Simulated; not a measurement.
# TaCd2Au3La3, HSE06: a self-consistent calculation at fixed positions

Program: an electronic-structure code (development build), plane waves with its own PAW datasets. The cell is a crystal's, with a point defect. It was generated, and needn't be a real material.

## Input

Lengths are in Å, energies in eV and positions fractional. Keys for the starting density, mixing and convergence are left out.

```yaml
crystal:
  lattice:
    - [3.797197, 6.77312, 0.087826]
    - [-3.840475, 6.798106, -0.029286]
    - [0.061952, 0.017879, 4.125598]
  atoms:
    - { symbol: Ta, position: [0.7406, 0.241791, 0.526474] }
    - { symbol: Cd, position: [0.27201, 0.994427, 0.504595] }
    - { symbol: Cd, position: [0.004525, 0.72201, 0.493395] }
    - { symbol: Au, position: [0.000887, 0.009814, 0.979706] }
    - { symbol: La, position: [0.399882, 0.581923, 0.005155] }
    - { symbol: La, position: [0.595909, 0.996335, 0.037716] }
    - { symbol: La, position: [0.996518, 0.420882, 0.007504] }
    - { symbol: Au, position: [0.668668, 0.655518, 0.522949] }
    - { symbol: Au, position: [0.339929, 0.329377, 0.533822] }
kpoints:
  mp_grid: { grid: [2, 2, 3], shift: [0, 0, 0] }
magnetization:
  spin_polarized: false
scf:
  occupations: { method: gaussian, width: 0.0165 }
hamiltonian:
  pseudopotentials: { kind: paw }
  xc: hse06
basis:
  ecutwfc: 420
```

## Result

The hybrid ran on the mesh above. Its free energy and density were then corrected to a 3×3×5 mesh, by adding the change that a PBE run showed between the two meshes.

- Free energy: -84672.1023 eV per cell, -9408.0114 eV per atom (its zero depends on the PAW datasets)
- Valence electrons: 143
- k-points at the start of the run: 8
- Spin: not polarised

Electrons near each atom are the smooth valence density's integral over a sphere (radii in Å: Ta 1.40, Cd 1.40, Au 1.40, La 1.40). The spheres may overlap, only waves up to 11 Å⁻¹ are summed, and the values aren't ionic charges.

| Atom | Electrons |
|---|---|
| Ta 1 | 10.92 |
| Cd 2 | 18.85 |
| Cd 3 | 18.88 |
| Au 4 | 17.98 |
| La 5 | 8.22 |
| La 6 | 8.22 |
| La 7 | 8.21 |
| Au 8 | 18.01 |
| Au 9 | 18.08 |

Long-wave Fourier components of the smooth valence density, as its integral over the cell times exp(-iG·r), in electrons:

| h k l | d, Å | Re | Im |
|---|---|---|---|
| 1 1 0 | 6.785 | 1.40 | 1.10 |
| 0 1 0 | 6.673 | 8.43 | 5.94 |
| 1 0 0 | 6.635 | 9.13 | -7.11 |
| 0 0 1 | 4.124 | -36.7 | 6.39 |
| 1 2 0 | 3.903 | 20.6 | -18.5 |
| 2 1 0 | 3.880 | 16.9 | 14.1 |
| 1 -1 0 | 3.817 | 20.6 | -20.9 |
| 1 0 1 | 3.552 | 11.7 | 6.38 |
| 0 1 -1 | 3.544 | 7.39 | -6.81 |
| 1 1 1 | 3.538 | 19.2 | 1.35 |
| 1 1 -1 | 3.510 | 17.5 | -2.30 |
| 0 1 1 | 3.474 | 13.0 | -8.74 |
| 1 0 -1 | 3.455 | 10.6 | 7.66 |
| 2 2 0 | 3.393 | -13.6 | -1.08 |

This state isn't known to be the ground state.
